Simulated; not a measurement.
# SmB2Ru3, PBE: a self-consistent calculation at fixed positions

Program: an electronic-structure code (development build), plane waves with its own PAW datasets. The cell is a known structure type with other elements put in, then strained and with its atoms displaced. It was generated, and needn't be a real material.

## Input

Lengths are in Å, energies in eV and positions fractional. Keys for the starting density, mixing and convergence are left out.

```yaml
crystal:
  lattice:
    - [5.674874, 0.010703, 0.024864]
    - [-2.828168, 4.86286, -0.035631]
    - [0.013514, -0.01456, 3.062781]
  atoms:
    - { symbol: Sm, position: [0.987686, 0.981745, 0.006745] }
    - { symbol: B, position: [0.34364, 0.690174, 0.999874] }
    - { symbol: B, position: [0.666237, 0.318816, 0.003972] }
    - { symbol: Ru, position: [0.496376, 0.004685, 0.471838] }
    - { symbol: Ru, position: [0.499633, 0.526768, 0.528067] }
    - { symbol: Ru, position: [0.02293, 0.504878, 0.5068] }
kpoints:
  mp_grid: { grid: [4, 4, 6], shift: [0.5, 0.0, 0.5] }
magnetization:
  spin_polarized: false
scf:
  occupations: { method: fermi_dirac }
  lower_state_search: "off"
hamiltonian:
  pseudopotentials: { kind: paw }
  xc: pbe
basis:
  ecutwfc: 420
```

## Result

- Free energy: -26190.2143 eV per cell, -4365.0357 eV per atom (its zero depends on the PAW datasets)
- Energy extrapolated to zero smearing: -26189.8560 eV per cell
- Valence electrons: 70
- k-points at the start of the run: 48
- Spin: not polarised

Electrons near each atom are the smooth valence density's integral over a sphere (radii in Å: Sm 1.40, B 1.15, Ru 1.40). The spheres may overlap, only waves up to 11 Å⁻¹ are summed, and the values aren't ionic charges.

| Atom | Electrons |
|---|---|
| Sm 1 | 13.77 |
| B 2 | 3.20 |
| B 3 | 2.88 |
| Ru 4 | 15.48 |
| Ru 5 | 15.31 |
| Ru 6 | 15.31 |

Long-wave Fourier components of the smooth valence density, as its integral over the cell times exp(-iG·r), in electrons:

| h k l | d, Å | Re | Im |
|---|---|---|---|
| 1 0 0 | 4.911 | -3.33 | -1.19 |
| 1 -1 0 | 4.894 | -3.45 | 2.59 |
| 0 1 0 | 4.868 | -2.45 | 3.68 |
| 0 0 1 | 3.063 | -17.5 | 0.00 |
| 2 -1 0 | 2.837 | 1.73 | 1.67 |
| 1 1 0 | 2.822 | 1.16 | 1.59 |
| 1 -2 0 | 2.812 | 1.69 | -5.71 |
| 1 -1 1 | 2.611 | 14.2 | 0.11 |
| 0 1 -1 | 2.603 | 15.0 | 3.09 |
| 1 0 1 | 2.602 | 14.5 | 2.06 |
| 1 0 -1 | 2.595 | 14.3 | 1.92 |
| 1 -1 -1 | 2.582 | 14.8 | -4.42 |
| 0 1 1 | 2.581 | 14.3 | -4.08 |
| 2 0 0 | 2.455 | 28.8 | -0.70 |

This state isn't known to be the ground state.
